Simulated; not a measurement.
# B3Ru3, PBE: a self-consistent calculation at fixed positions

Program: an electronic-structure code (development build), plane waves with its own PAW datasets. The system is an isolated atom, molecule or cluster in a periodic box.

## Input

Lengths are in Å, energies in eV and positions fractional. Keys for the starting density, mixing and convergence are left out.

```yaml
crystal:
  lattice:
    - [12.722987, 0.0, 0.0]
    - [0.0, 12.047581, 0.0]
    - [0.0, 0.0, 11.405583]
  atoms:
    - { symbol: B, position: [0.502096438, 0.486918287, 0.491693385] }
    - { symbol: Ru, position: [0.63871551, 0.464475393, 0.580748098] }
    - { symbol: B, position: [0.499069261, 0.381538662, 0.596985287] }
    - { symbol: Ru, position: [0.399446282, 0.618461338, 0.478104091] }
    - { symbol: B, position: [0.609336302, 0.446795872, 0.403014713] }
    - { symbol: Ru, position: [0.36128449, 0.395804904, 0.504832746] }
kpoints:
  mp_grid: { grid: [1, 1, 1], shift: [0.0, 0.0, 0.0] }
magnetization:
  spin_polarized: false
scf:
  occupations: { method: fermi_dirac, width: 0.0184 }
  lower_state_search: "off"
hamiltonian:
  pseudopotentials: { kind: paw }
  xc: pbe
total_charge: 1
basis:
  ecutwfc: 420
```

## Result

- Free energy: -18082.7057 eV per cell, -3013.7843 eV per atom (its zero depends on the PAW datasets)
- Energy extrapolated to zero smearing: -18082.6820 eV per cell
- Valence electrons: 56
- k-points at the start of the run: 1
- Spin: not polarised

Electrons near each atom are the smooth valence density's integral over a sphere (radii in Å: B 1.15, Ru 1.40). The spheres may overlap, only waves up to 11 Å⁻¹ are summed, and the values aren't ionic charges.

| Atom | Electrons |
|---|---|
| B 1 | 3.35 |
| Ru 2 | 15.16 |
| B 3 | 2.80 |
| Ru 4 | 14.72 |
| B 5 | 2.44 |
| Ru 6 | 14.93 |

Long-wave Fourier components of the smooth valence density, as its integral over the cell times exp(-iG·r), in electrons:

| h k l | d, Å | Re | Im |
|---|---|---|---|
| 1 0 0 | 12.723 | -40.0 | -7.15 |
| 0 1 0 | 12.048 | -45.8 | -5.46 |
| 0 0 1 | 11.406 | -50.7 | 5.59 |
| 1 1 0 | 8.748 | 34.6 | 5.58 |
| 1 -1 0 | 8.748 | 30.4 | 0.20 |
| 1 0 1 | 8.493 | 31.1 | 4.96 |
| 1 0 -1 | 8.493 | 41.4 | 12.0 |
| 0 1 1 | 8.283 | 44.9 | -0.93 |
| 0 1 -1 | 8.283 | 37.6 | 9.69 |
| 1 1 1 | 6.941 | -29.0 | -3.01 |
| 1 1 -1 | 6.941 | -32.8 | -9.39 |
| 1 -1 1 | 6.941 | -20.2 | 1.04 |
| 1 -1 -1 | 6.941 | -35.2 | -5.82 |
| 2 0 0 | 6.362 | 5.47 | 10.8 |

This state isn't known to be the ground state.
